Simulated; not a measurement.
# H8, PBE: a self-consistent calculation at fixed positions

Program: an electronic-structure code (development build), plane waves with its own PAW datasets. The cell is strained, with displaced atoms. It was generated, and needn't be a real material.

## Input

Lengths are in Å, energies in eV and positions fractional. Keys for the starting density, mixing and convergence are left out.

```yaml
crystal:
  lattice:
    - [5.276107, 0.003197, -5.197983]
    - [-0.064975, 5.191726, -0.068171]
    - [5.233522, -0.133146, 5.155398]
  atoms:
    - { symbol: H, position: [0.020924, 0.032194, 0.967189] }
    - { symbol: H, position: [0.488855, 0.018605, 0.494069] }
    - { symbol: H, position: [0.001651, 0.073454, 0.497888] }
    - { symbol: H, position: [0.471367, 0.002946, 0.998963] }
    - { symbol: H, position: [0.248936, 0.535104, 0.236525] }
    - { symbol: H, position: [0.767959, 0.507905, 0.755521] }
    - { symbol: H, position: [0.26269, 0.475637, 0.76522] }
    - { symbol: H, position: [0.730805, 0.52268, 0.235983] }
kpoints:
  mp_grid: { grid: [3, 4, 3], shift: [0.5, 0.0, 0.0] }
magnetization:
  spin_polarized: false
scf:
  occupations: { method: fermi_dirac }
  lower_state_search: "off"
hamiltonian:
  pseudopotentials: { kind: paw }
  xc: pbe
basis:
  ecutwfc: 420
```

## Result

- Free energy: -102.7719 eV per cell, -12.8465 eV per atom (its zero depends on the PAW datasets)
- Energy extrapolated to zero smearing: -102.5349 eV per cell
- Valence electrons: 8
- k-points at the start of the run: 19
- Spin: not polarised

Electrons near each atom are the smooth valence density's integral over a sphere (radii in Å: H 0.66). The spheres may overlap, only waves up to 11 Å⁻¹ are summed, and the values aren't ionic charges.

| Atom | Electrons |
|---|---|
| H 1 | 0.39 |
| H 2 | 0.40 |
| H 3 | 0.40 |
| H 4 | 0.39 |
| H 5 | 0.39 |
| H 6 | 0.40 |
| H 7 | 0.39 |
| H 8 | 0.40 |

Long-wave Fourier components of the smooth valence density, as its integral over the cell times exp(-iG·r), in electrons:

| h k l | d, Å | Re | Im |
|---|---|---|---|
| 1 0 0 | 7.406 | -0.07 | -0.36 |
| 0 0 1 | 7.342 | 0.25 | 0.15 |
| 1 0 1 | 5.253 | -0.01 | 0.07 |
| 0 1 0 | 5.189 | -0.07 | -0.44 |
| 1 0 -1 | 5.175 | -0.04 | -0.55 |
| 0 1 -1 | 4.312 | -0.55 | 0.16 |
| 1 1 0 | 4.252 | -0.15 | -0.68 |
| 1 -1 0 | 4.247 | 0.10 | 0.07 |
| 0 1 1 | 4.167 | 0.19 | 0.37 |
| 1 -1 1 | 3.739 | 0.09 | 0.02 |
| 1 1 -1 | 3.714 | 0.01 | 0.13 |
| 2 0 0 | 3.703 | -0.04 | 0.23 |
| 0 0 2 | 3.671 | -0.02 | 0.27 |
| 1 1 1 | 3.646 | 0.06 | -0.15 |

This state isn't known to be the ground state.
